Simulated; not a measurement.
# TeSeLiAlF6, r2SCANh: a self-consistent calculation at fixed positions

Program: an electronic-structure code (development build), plane waves with its own PAW datasets. The cell is a crystal's, with a point defect. It was generated, and needn't be a real material.

## Input

Lengths are in Å, energies in eV and positions fractional. Keys for the starting density, mixing and convergence are left out.

```yaml
crystal:
  lattice:
    - [-0.110178, 3.86475, 3.787666]
    - [3.799964, -0.039937, 3.717425]
    - [3.800458, 3.795003, -0.040431]
  atoms:
    - { symbol: Te, position: [0.242119, 0.276106, 0.243173] }
    - { symbol: Se, position: [0.757643, 0.762796, 0.737748] }
    - { symbol: Li, position: [0.44337, 0.474753, 0.502747] }
    - { symbol: Al, position: [0.999537, 0.017339, 0.982809] }
    - { symbol: F, position: [0.847145, 0.169066, 0.227922] }
    - { symbol: F, position: [0.230485, 0.766454, 0.304117] }
    - { symbol: F, position: [0.297285, 0.753037, 0.773726] }
    - { symbol: F, position: [0.769637, 0.253438, 0.759784] }
    - { symbol: F, position: [0.253965, 0.241312, 0.749224] }
    - { symbol: F, position: [0.808794, 0.765123, 0.231079] }
kpoints:
  mp_grid: { grid: [2, 3, 3], shift: [0, 0, 0] }
magnetization:
  spin_polarized: false
scf:
  occupations: { method: fermi_dirac }
hamiltonian:
  pseudopotentials: { kind: paw }
  xc: r2scanh
total_charge: 2
basis:
  ecutwfc: 500
```

## Result

The hybrid ran on the mesh above. Its free energy and density were then corrected to a 4×4×4 mesh, by adding the change that an r2SCAN run showed between the two meshes.

- Free energy: -18091.5209 eV per cell, -1809.1521 eV per atom (its zero depends on the PAW datasets)
- Valence electrons: 78
- k-points at the start of the run: 10
- Spin: not polarised

Electrons near each atom are the smooth valence density's integral over a sphere (radii in Å: Te 1.40, Se 1.40, Li 1.40, Al 1.40, F 0.96). The spheres may overlap, only waves up to 11 Å⁻¹ are summed, and the values aren't ionic charges.

| Atom | Electrons |
|---|---|
| Te 1 | 13.20 |
| Se 2 | 14.15 |
| Li 3 | 5.00 |
| Al 4 | 5.79 |
| F 5 | 6.84 |
| F 6 | 6.69 |
| F 7 | 6.69 |
| F 8 | 6.72 |
| F 9 | 6.78 |
| F 10 | 6.75 |

Long-wave Fourier components of the smooth valence density, as its integral over the cell times exp(-iG·r), in electrons:

| h k l | d, Å | Re | Im |
|---|---|---|---|
| 1 0 0 | 4.513 | 5.75 | -0.89 |
| 0 0 1 | 4.406 | -0.73 | 1.66 |
| 0 1 0 | 4.403 | 2.69 | 1.49 |
| 1 1 1 | 4.344 | 4.02 | -3.17 |
| 0 1 1 | 3.853 | -7.06 | -3.63 |
| 1 0 1 | 3.849 | -9.09 | -5.04 |
| 1 1 0 | 3.772 | -7.68 | 3.02 |
| 1 -1 0 | 2.762 | 13.1 | 6.27 |
| 1 0 -1 | 2.735 | 11.4 | 8.43 |
| 2 1 1 | 2.704 | 8.82 | -0.16 |
| 1 1 2 | 2.685 | 11.9 | 6.43 |
| 0 1 -1 | 2.684 | 9.40 | -1.04 |
| 1 2 1 | 2.657 | 10.4 | -4.02 |
| 1 -1 -1 | 2.357 | -2.97 | 1.49 |

This state isn't known to be the ground state.
